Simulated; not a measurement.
# SbCaLi2S4, PBE: a self-consistent calculation at fixed positions

Program: an electronic-structure code (development build), plane waves with its own PAW datasets. The cell is a known structure type with other elements put in, then strained and with its atoms displaced. It was generated, and needn't be a real material.

## Input

Lengths are in Å, energies in eV and positions fractional. Keys for the starting density, mixing and convergence are left out.

```yaml
crystal:
  lattice:
    - [-3.50518, 3.191892, 4.005651]
    - [3.297992, -3.432194, 4.0335]
    - [3.554649, 3.481664, -4.207744]
  atoms:
    - { symbol: Sb, position: [0.975617, 0.99958, 0.981156] }
    - { symbol: Ca, position: [0.46635, 0.490328, 0.959787] }
    - { symbol: Li, position: [0.243296, 0.765752, 0.51178] }
    - { symbol: Li, position: [0.746065, 0.238803, 0.489655] }
    - { symbol: S, position: [0.04007, 0.022609, 0.400302] }
    - { symbol: S, position: [0.981343, 0.37806, 0.030216] }
    - { symbol: S, position: [0.614813, 0.620684, 0.57035] }
    - { symbol: S, position: [0.377756, 0.943484, 0.998054] }
kpoints:
  mp_grid: { grid: [4, 4, 4], shift: [0.5, 0.5, 0.5] }
magnetization:
  spin_polarized: false
scf:
  occupations: { method: fermi_dirac }
  lower_state_search: "off"
hamiltonian:
  pseudopotentials: { kind: paw }
  xc: pbe
basis:
  ecutwfc: 420
```

## Result

- Free energy: -12326.1455 eV per cell, -1540.7682 eV per atom (its zero depends on the PAW datasets)
- Energy extrapolated to zero smearing: -12326.0822 eV per cell
- Valence electrons: 55
- k-points at the start of the run: 32
- Spin: not polarised

Electrons near each atom are the smooth valence density's integral over a sphere (radii in Å: Sb 1.40, Ca 1.40, Li 1.40, S 1.32). The spheres may overlap, only waves up to 11 Å⁻¹ are summed, and the values aren't ionic charges.

| Atom | Electrons |
|---|---|
| Sb 1 | 13.32 |
| Ca 2 | 8.27 |
| Li 3 | 2.82 |
| Li 4 | 2.63 |
| S 5 | 5.33 |
| S 6 | 5.45 |
| S 7 | 5.40 |
| S 8 | 5.32 |

Long-wave Fourier components of the smooth valence density, as its integral over the cell times exp(-iG·r), in electrons:

| h k l | d, Å | Re | Im |
|---|---|---|---|
| 1 0 -1 | 5.342 | 6.55 | 1.26 |
| 0 1 -1 | 5.283 | 7.18 | -0.32 |
| 0 1 0 | 5.082 | 7.01 | 0.54 |
| 1 0 0 | 4.982 | 6.58 | -0.61 |
| 0 0 1 | 4.805 | 15.4 | 1.77 |
| 1 -1 0 | 4.746 | 15.5 | 3.20 |
| 1 1 -1 | 4.010 | 5.58 | 0.20 |
| 1 -1 -1 | 3.423 | 8.33 | 0.73 |
| 1 -1 1 | 3.332 | 7.95 | 5.83 |
| 1 1 -2 | 3.205 | 18.8 | -12.1 |
| 0 2 -1 | 3.074 | 16.9 | 7.40 |
| 2 0 -1 | 3.052 | 18.1 | 11.6 |
| 1 1 0 | 2.966 | 17.4 | -5.17 |
| 1 0 -2 | 2.931 | 1.96 | -2.70 |

This state isn't known to be the ground state.
